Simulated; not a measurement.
# InTbAg2, a composed functional: a self-consistent calculation at fixed positions

Program: an electronic-structure code (development build), plane waves with its own PAW datasets. The cell is a known structure type with other elements put in, then strained and with its atoms displaced. It was generated, and needn't be a real material.

## Input

Lengths are in Å, energies in eV and positions fractional. Keys for the starting density, mixing and convergence are left out.

```yaml
crystal:
  lattice:
    - [0.001793, 3.431126, 3.431084]
    - [3.451712, 0.008213, 3.424664]
    - [3.451385, 3.424378, 0.008541]
  atoms:
    - { symbol: In, position: [0.963364, 0.003224, 0.928791] }
    - { symbol: Tb, position: [0.534456, 0.564312, 0.418924] }
    - { symbol: Ag, position: [0.269211, 0.233706, 0.221427] }
    - { symbol: Ag, position: [0.767775, 0.759153, 0.775406] }
kpoints:
  mp_grid: { grid: [5, 5, 5], shift: [0.0, 0.5, 0.5] }
magnetization:
  spin_polarized: false
scf:
  occupations: { method: cold, width: 0.048 }
  lower_state_search: "off"
hamiltonian:
  pseudopotentials: { kind: paw }
  xc:
    exchange: { pbe: { weight: 1.0, kappa: 0.526, mu: 0.2549 } }
    correlation: { pbe: { weight: 1.0, beta: 0.0304 } }
basis:
  ecutwfc: 420
```

## Result

- Free energy: -30876.6223 eV per cell, -7719.1556 eV per atom (its zero depends on the PAW datasets)
- Energy extrapolated to zero smearing: -30876.6212 eV per cell
- Valence electrons: 70
- k-points at the start of the run: 63
- Spin: not polarised

Electrons near each atom are the smooth valence density's integral over a sphere (radii in Å: In 1.40, Tb 1.40, Ag 1.40). The spheres may overlap, only waves up to 11 Å⁻¹ are summed, and the values aren't ionic charges.

| Atom | Electrons |
|---|---|
| In 1 | 11.76 |
| Tb 2 | 17.09 |
| Ag 3 | 18.26 |
| Ag 4 | 18.38 |

Long-wave Fourier components of the smooth valence density, as its integral over the cell times exp(-iG·r), in electrons:

| h k l | d, Å | Re | Im |
|---|---|---|---|
| 1 1 1 | 3.971 | -13.7 | 7.87 |
| 1 0 0 | 3.968 | -4.68 | 5.13 |
| 0 1 0 | 3.958 | -1.11 | 5.34 |
| 0 0 1 | 3.958 | 1.26 | -2.75 |
| 0 1 1 | 3.451 | -6.32 | 4.01 |
| 1 0 1 | 3.424 | -8.22 | 11.9 |
| 1 1 0 | 3.424 | -8.76 | -3.13 |
| 1 2 1 | 2.431 | 33.2 | -2.40 |
| 1 1 2 | 2.431 | 30.8 | 7.72 |
| 1 -1 0 | 2.430 | 36.1 | 0.40 |
| 1 0 -1 | 2.430 | 33.7 | -10.3 |
| 2 1 1 | 2.426 | 32.9 | -2.49 |
| 0 1 -1 | 2.416 | 32.0 | -10.0 |
| 1 2 2 | 2.079 | 2.50 | 4.01 |

This state isn't known to be the ground state.
